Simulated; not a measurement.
# S7P2Hg2, r2SCAN: a self-consistent calculation at fixed positions

Program: an electronic-structure code (development build), plane waves with its own PAW datasets. The cell is strained, with displaced atoms. It was generated, and needn't be a real material.

## Input

Lengths are in Å, energies in eV and positions fractional. Keys for the starting density, mixing and convergence are left out.

```yaml
crystal:
  lattice:
    - [-0.028281, 5.723627, 0.02057]
    - [5.333488, -2.888233, -0.097894]
    - [2.026639, -0.037309, -7.735806]
  atoms:
    - { symbol: S, position: [0.794239, 0.04986, 0.766814] }
    - { symbol: S, position: [0.735979, 0.945639, 0.23693] }
    - { symbol: S, position: [0.620243, 0.524319, 0.639039] }
    - { symbol: S, position: [0.113225, 0.485975, 0.355943] }
    - { symbol: P, position: [0.917614, 0.826531, 0.708108] }
    - { symbol: P, position: [0.09299, 0.173108, 0.296949] }
    - { symbol: Hg, position: [0.206597, 0.421589, 0.804364] }
    - { symbol: Hg, position: [0.789911, 0.580086, 0.196289] }
    - { symbol: S, position: [0.123908, 0.747631, 0.894965] }
    - { symbol: S, position: [0.369758, 0.248018, 0.109139] }
    - { symbol: S, position: [0.218856, 0.004174, 0.499508] }
kpoints:
  mp_grid: { grid: [4, 4, 3], shift: [0.0, 0.5, 0.5] }
magnetization:
  spin_polarized: false
scf:
  occupations: { method: cold, width: 0.2979 }
  lower_state_search: "off"
hamiltonian:
  pseudopotentials: { kind: paw }
  xc: r2scan
basis:
  ecutwfc: 500
```

## Result

- Free energy: -35517.0249 eV per cell, -3228.8204 eV per atom (its zero depends on the PAW datasets)
- Energy extrapolated to zero smearing: -35517.0249 eV per cell
- Valence electrons: 92
- k-points at the start of the run: 24
- Spin: not polarised

Electrons near each atom are the smooth valence density's integral over a sphere (radii in Å: S 1.32, P 1.39, Hg 1.40). The spheres may overlap, only waves up to 11 Å⁻¹ are summed, and the values aren't ionic charges.

| Atom | Electrons |
|---|---|
| S 1 | 5.58 |
| S 2 | 5.53 |
| S 3 | 5.51 |
| S 4 | 5.51 |
| P 5 | 5.86 |
| P 6 | 5.90 |
| Hg 7 | 18.65 |
| Hg 8 | 18.63 |
| S 9 | 5.53 |
| S 10 | 5.54 |
| S 11 | 5.66 |

Long-wave Fourier components of the smooth valence density, as the integral over the cell of the density times exp(-iG·r), in electrons:

| h k l | d, Å | Re | Im |
|---|---|---|---|
| 0 0 1 | 7.701 | 7.25 | -0.24 |
| 0 1 0 | 5.123 | -22.1 | 0.45 |
| 1 -1 0 | 5.013 | 15.9 | -1.02 |
| 1 0 0 | 4.980 | 16.0 | -1.79 |
| 0 1 1 | 4.920 | -2.65 | 0.08 |
| 1 -1 -1 | 4.494 | 22.0 | 0.51 |
| 1 0 1 | 4.442 | 22.3 | 0.71 |
| 1 0 -1 | 3.963 | -19.9 | -0.67 |
| 1 -1 1 | 3.959 | -21.3 | -0.54 |
| 0 0 2 | 3.851 | -30.6 | 0.32 |
| 0 1 -1 | 3.818 | -13.8 | 0.06 |
| 0 1 2 | 3.575 | 21.2 | -0.20 |
| 1 -1 -2 | 3.280 | 13.5 | -0.73 |
| 1 0 2 | 3.249 | 12.7 | -0.61 |

This state isn't known to be the ground state.
